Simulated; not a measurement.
# FeO3Ba, PBE with spin-orbit coupling: a self-consistent calculation at fixed positions

Program: an electronic-structure code (development build), plane waves with its own PAW datasets. The cell is strained, with displaced atoms. It was generated, and needn't be a real material.

## Input

Lengths are in Å, energies in eV and positions fractional. Keys for the starting density, mixing and convergence are left out.

```yaml
crystal:
  lattice:
    - [3.983336, 0.003428, 0.036636]
    - [0.003428, 3.905963, 0.043681]
    - [0.036636, 0.043681, 4.006989]
  atoms:
    - { symbol: Fe, position: [0.476826, 0.511804, 0.516847], spin: 4, spin_axis: [0.00914, 0.0109, 0.9999] }
    - { symbol: O, position: [0.500782, 0.494324, 0.993166] }
    - { symbol: O, position: [0.000762, 0.494458, 0.4998] }
    - { symbol: O, position: [0.508948, 0.993862, 0.506717] }
    - { symbol: Ba, position: [0.005774, 0.00331, 0.026343] }
kpoints:
  mp_grid: { grid: [5, 5, 5], shift: [0.5, 0.0, 0.0] }
magnetization:
  noncollinear: true
  spin_orbit: true
scf:
  occupations: { method: fermi_dirac }
hamiltonian:
  pseudopotentials: { kind: paw_fr }
  xc: pbe
basis:
  ecutwfc: 420
```

## Result

- Free energy: -12139.3820 eV per cell, -2427.8764 eV per atom (its zero depends on the PAW datasets)
- Energy extrapolated to zero smearing: -12139.3554 eV per cell
- Valence electrons: 44
- k-points at the start of the run: 125
- Spin: spinor wavefunctions
- Total spin moment of the cell: about (0.0, 0.0, 3.6) μB

Electrons near each atom are the smooth valence density's integral over a sphere (radii in Å: Fe 1.40, O 0.95, Ba 1.40). The spheres may overlap, only waves up to 11 Å⁻¹ are summed, and the values aren't ionic charges. The spin moments are the program's own, under a smooth weight round each atom that overlaps its neighbours', so an atom can show some of a neighbour's spin and they needn't add up to the total.

| Atom | Electrons | Spin moment (x, y, z), μB |
|---|---|---|
| Fe 1 | 16.23 | 0.03, 0.03, 2.84 |
| O 2 | 5.62 | 0.00, 0.00, 0.37 |
| O 3 | 5.63 | 0.00, 0.00, 0.41 |
| O 4 | 5.64 | 0.00, 0.01, 0.42 |
| Ba 5 | 7.45 | 0.00, 0.00, 0.02 |

Long-wave Fourier components of the smooth valence density, as the integral over the cell of the density times exp(-iG·r), in electrons:

| h k l | d, Å | Re | Im |
|---|---|---|---|
| 0 0 1 | 4.006 | -12.6 | 0.92 |
| 1 0 0 | 3.983 | -12.5 | -1.77 |
| 0 1 0 | 3.905 | -12.6 | 0.68 |
| 1 0 1 | 2.851 | 9.54 | -0.76 |
| 0 1 1 | 2.828 | 9.35 | -2.70 |
| 1 0 -1 | 2.799 | 9.09 | 3.26 |
| 1 1 0 | 2.791 | 9.40 | 0.68 |
| 1 -1 0 | 2.787 | 9.18 | 2.72 |
| 0 1 -1 | 2.766 | 9.32 | 0.59 |
| 1 1 1 | 2.321 | 3.13 | 0.10 |
| 1 -1 -1 | 2.291 | 3.50 | -3.42 |
| 1 -1 1 | 2.284 | 3.01 | -2.00 |
| 1 1 -1 | 2.260 | 3.03 | -1.33 |
| 0 0 2 | 2.003 | 18.0 | -2.04 |

This state isn't known to be the ground state.
